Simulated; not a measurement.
# Rb2Pt3S3, PBE: a self-consistent calculation at fixed positions

Program: an electronic-structure code (development build), plane waves with its own PAW datasets. The cell is a crystal's, with a point defect. It was generated, and needn't be a real material.

## Input

Lengths are in Å, energies in eV and positions fractional. Keys for the starting density, mixing and convergence are left out.

```yaml
crystal:
  lattice:
    - [-3.234818, 5.384461, -0.110083]
    - [3.155435, -0.18186, 6.72039]
    - [2.999295, 5.245624, -0.073205]
  atoms:
    - { symbol: Rb, position: [0.340425, 0.687488, 0.655536] }
    - { symbol: Rb, position: [0.658947, 0.312564, 0.335867] }
    - { symbol: Pt, position: [0.005931, 0.998441, 0.004719] }
    - { symbol: S, position: [0.293272, 0.241926, 0.047578] }
    - { symbol: S, position: [0.698727, 0.754555, 0.950269] }
    - { symbol: S, position: [0.051324, 0.765657, 0.287948] }
    - { symbol: Pt, position: [0.996666, 0.005961, 0.499779] }
    - { symbol: Pt, position: [0.498279, 0.992331, 0.999678] }
kpoints:
  mp_grid: { grid: [4, 3, 4], shift: [0.5, 0.0, 0.5] }
magnetization:
  spin_polarized: false
scf:
  occupations: { method: fermi_dirac }
  lower_state_search: "off"
hamiltonian:
  pseudopotentials: { kind: paw }
  xc: pbe
basis:
  ecutwfc: 420
```

## Result

- Free energy: -46813.8492 eV per cell, -5851.7311 eV per atom (its zero depends on the PAW datasets)
- Energy extrapolated to zero smearing: -46813.8271 eV per cell
- Valence electrons: 90
- k-points at the start of the run: 24
- Spin: not polarised

Electrons near each atom are the smooth valence density's integral over a sphere (radii in Å: Rb 1.40, Pt 1.40, S 1.32). The spheres may overlap, only waves up to 11 Å⁻¹ are summed, and the values aren't ionic charges.

| Atom | Electrons |
|---|---|
| Rb 1 | 7.45 |
| Rb 2 | 7.45 |
| Pt 3 | 16.95 |
| S 4 | 5.43 |
| S 5 | 5.36 |
| S 6 | 5.46 |
| Pt 7 | 16.97 |
| Pt 8 | 16.93 |

Long-wave Fourier components of the smooth valence density, as its integral over the cell times exp(-iG·r), in electrons:

| h k l | d, Å | Re | Im |
|---|---|---|---|
| 0 1 0 | 6.699 | 43.8 | 5.33 |
| 1 0 1 | 5.309 | -9.55 | -5.22 |
| 1 -1 0 | 5.120 | 14.9 | -3.52 |
| 1 0 0 | 5.025 | 9.43 | -1.86 |
| 0 0 1 | 4.919 | 15.2 | -4.80 |
| 0 1 1 | 4.893 | 9.19 | -0.66 |
| 1 -1 1 | 4.231 | -15.4 | 0.41 |
| 1 1 1 | 4.094 | -21.1 | -4.03 |
| 1 -2 0 | 3.508 | 20.9 | 2.06 |
| 0 1 -1 | 3.421 | 20.4 | 0.78 |
| 1 1 0 | 3.417 | 16.8 | 1.39 |
| 0 2 1 | 3.395 | 16.6 | 4.83 |
| 0 2 0 | 3.349 | 19.7 | 0.91 |
| 1 -1 -1 | 3.115 | 5.65 | -0.54 |

This state isn't known to be the ground state.
